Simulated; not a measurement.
# PdMn3N, HSE06: a self-consistent calculation at fixed positions

Program: an electronic-structure code (development build), plane waves with its own PAW datasets. The cell is strained, with displaced atoms. It was generated, and needn't be a real material.

## Input

Lengths are in Å, energies in eV and positions fractional. Keys for the starting density, mixing and convergence are left out.

```yaml
crystal:
  lattice:
    - [3.88699, -0.028003, 0.016901]
    - [-0.028003, 3.863117, -0.0227]
    - [0.016901, -0.0227, 3.820936]
  atoms:
    - { symbol: Pd, position: [0.000666, 0.988667, 0.997124], spin: 1.0 }
    - { symbol: Mn, position: [0.996197, 0.488833, 0.482295], spin: 4.5 }
    - { symbol: Mn, position: [0.505106, 0.991427, 0.5024], spin: 4.5 }
    - { symbol: Mn, position: [0.507043, 0.49706, 0.991601], spin: 4.5 }
    - { symbol: "N", position: [0.499226, 0.49333, 0.494418] }
kpoints:
  mp_grid: { grid: [3, 3, 3], shift: [0, 0, 0] }
magnetization:
  spin_polarized: true
scf:
  occupations: { method: fermi_dirac }
hamiltonian:
  pseudopotentials: { kind: paw }
  xc: hse06
basis:
  ecutwfc: 420
```

## Result

The hybrid ran on the mesh above. Its free energy and density were then corrected to a 5×5×5 mesh, by adding the change that a PBE run showed between the two meshes.

- Free energy: -19055.0829 eV per cell, -3811.0166 eV per atom (its zero depends on the PAW datasets)
- Valence electrons: 68
- k-points at the start of the run: 14
- Spin: collinear
- Total spin moment of the cell: about 4.0 μB

Electrons near each atom are the smooth valence density's integral over a sphere (radii in Å: Pd 1.40, Mn 1.40, N 1.02). The spheres may overlap, only waves up to 11 Å⁻¹ are summed, and the values aren't ionic charges. The spin moments are the program's own, from other spheres that don't overlap.

| Atom | Electrons | Spin moment, μB |
|---|---|---|
| Pd 1 | 17.62 | 0.09 |
| Mn 2 | 14.95 | 3.40 |
| Mn 3 | 14.99 | 3.38 |
| Mn 4 | 15.06 | -3.27 |
| N 5 | 5.35 | -0.03 |

Long-wave Fourier components of the smooth valence density, as its integral over the cell times exp(-iG·r), in electrons:

| h k l | d, Å | Re | Im |
|---|---|---|---|
| 1 0 0 | 3.887 | -1.91 | 1.11 |
| 0 1 0 | 3.863 | -1.94 | 0.41 |
| 0 0 1 | 3.821 | -1.88 | -0.40 |
| 1 -1 0 | 2.760 | 4.24 | -0.25 |
| 1 0 1 | 2.736 | 4.26 | -1.59 |
| 0 1 -1 | 2.732 | 4.17 | -0.14 |
| 1 1 0 | 2.720 | 4.17 | -0.51 |
| 1 0 -1 | 2.713 | 4.21 | 1.30 |
| 0 1 1 | 2.700 | 3.92 | 1.87 |
| 1 -1 1 | 2.253 | 31.2 | -0.88 |
| 1 -1 -1 | 2.222 | 30.7 | -3.46 |
| 1 1 -1 | 2.218 | 30.8 | -0.09 |
| 1 1 1 | 2.214 | 30.6 | 2.49 |
| 2 0 0 | 1.943 | 31.0 | -0.80 |

This state isn't known to be the ground state.
